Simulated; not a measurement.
# SrNb3O6, PBEsol: a self-consistent calculation at fixed positions

Program: an electronic-structure code (development build), plane waves with its own PAW datasets. The cell is a known structure type with other elements put in, at an estimated volume. It was generated, and needn't be a real material.

## Input

Lengths are in Å, energies in eV and positions fractional. Keys for the starting density, mixing and convergence are left out.

```yaml
crystal:
  lattice:
    - [5.635774, 3.253816, 1.148489]
    - [-5.635774, 3.253816, 1.148489]
    - [0.0, -6.507632, 1.148489]
  atoms:
    - { symbol: Sr, position: [0.7871, 0.7871, 0.7871] }
    - { symbol: Nb, position: [0.2862, 0.2863, 0.7965] }
    - { symbol: Nb, position: [0.7965, 0.2862, 0.2863] }
    - { symbol: Nb, position: [0.2863, 0.7965, 0.2862] }
    - { symbol: O, position: [0.0235, 0.7626, 0.5386] }
    - { symbol: O, position: [0.5386, 0.0235, 0.7626] }
    - { symbol: O, position: [0.7626, 0.5386, 0.0235] }
    - { symbol: O, position: [0.5386, 0.7626, 0.0235] }
    - { symbol: O, position: [0.7626, 0.0235, 0.5386] }
    - { symbol: O, position: [0.0235, 0.5386, 0.7626] }
kpoints:
  mp_grid: { grid: [6, 6, 6], shift: [0.5, 0.5, 0.5] }
magnetization:
  spin_polarized: false
scf:
  occupations: { method: fermi_dirac }
  lower_state_search: "off"
hamiltonian:
  pseudopotentials: { kind: paw }
  xc: pbesol
basis:
  ecutwfc: 420
```

## Result

- Free energy: -20343.2107 eV per cell, -2034.3211 eV per atom (its zero depends on the PAW datasets)
- Energy extrapolated to zero smearing: -20343.1211 eV per cell
- Valence electrons: 85
- k-points at the start of the run: 38
- Spin: not polarised

Electrons near each atom are the smooth valence density's integral over a sphere (radii in Å: Sr 1.40, Nb 1.40, O 0.95). The spheres may overlap, only waves up to 11 Å⁻¹ are summed, and the values aren't ionic charges.

| Atom | Electrons |
|---|---|
| Sr 1 | 8.12 |
| Nb 2 | 11.84 |
| Nb 3 | 11.84 |
| Nb 4 | 11.84 |
| O 5 | 5.75 |
| O 6 | 5.75 |
| O 7 | 5.75 |
| O 8 | 5.75 |
| O 9 | 5.75 |
| O 10 | 5.75 |

Long-wave Fourier components of the smooth valence density, as its integral over the cell times exp(-iG·r), in electrons:

| h k l | d, Å | Re | Im |
|---|---|---|---|
| 0 1 -1 | 5.636 | -12.7 | 0.01 |
| 1 0 -1 | 5.636 | -12.7 | -0.01 |
| 1 -1 0 | 5.636 | -12.7 | 0.01 |
| 1 1 -2 | 3.254 | 4.10 | -0.67 |
| 1 -2 1 | 3.254 | 4.10 | -0.67 |
| 2 -1 -1 | 3.254 | 4.10 | 0.67 |
| 0 1 0 | 3.249 | 0.89 | 7.95 |
| 1 0 0 | 3.249 | 0.89 | 7.95 |
| 0 0 1 | 3.249 | 0.89 | 7.95 |
| 0 2 -2 | 2.818 | 14.6 | 0.00 |
| 2 0 -2 | 2.818 | 14.6 | 0.00 |
| 2 -2 0 | 2.818 | 14.6 | 0.00 |
| 1 1 -1 | 2.815 | 6.95 | 13.5 |
| 1 -1 1 | 2.815 | 6.95 | 13.5 |

This state isn't known to be the ground state.
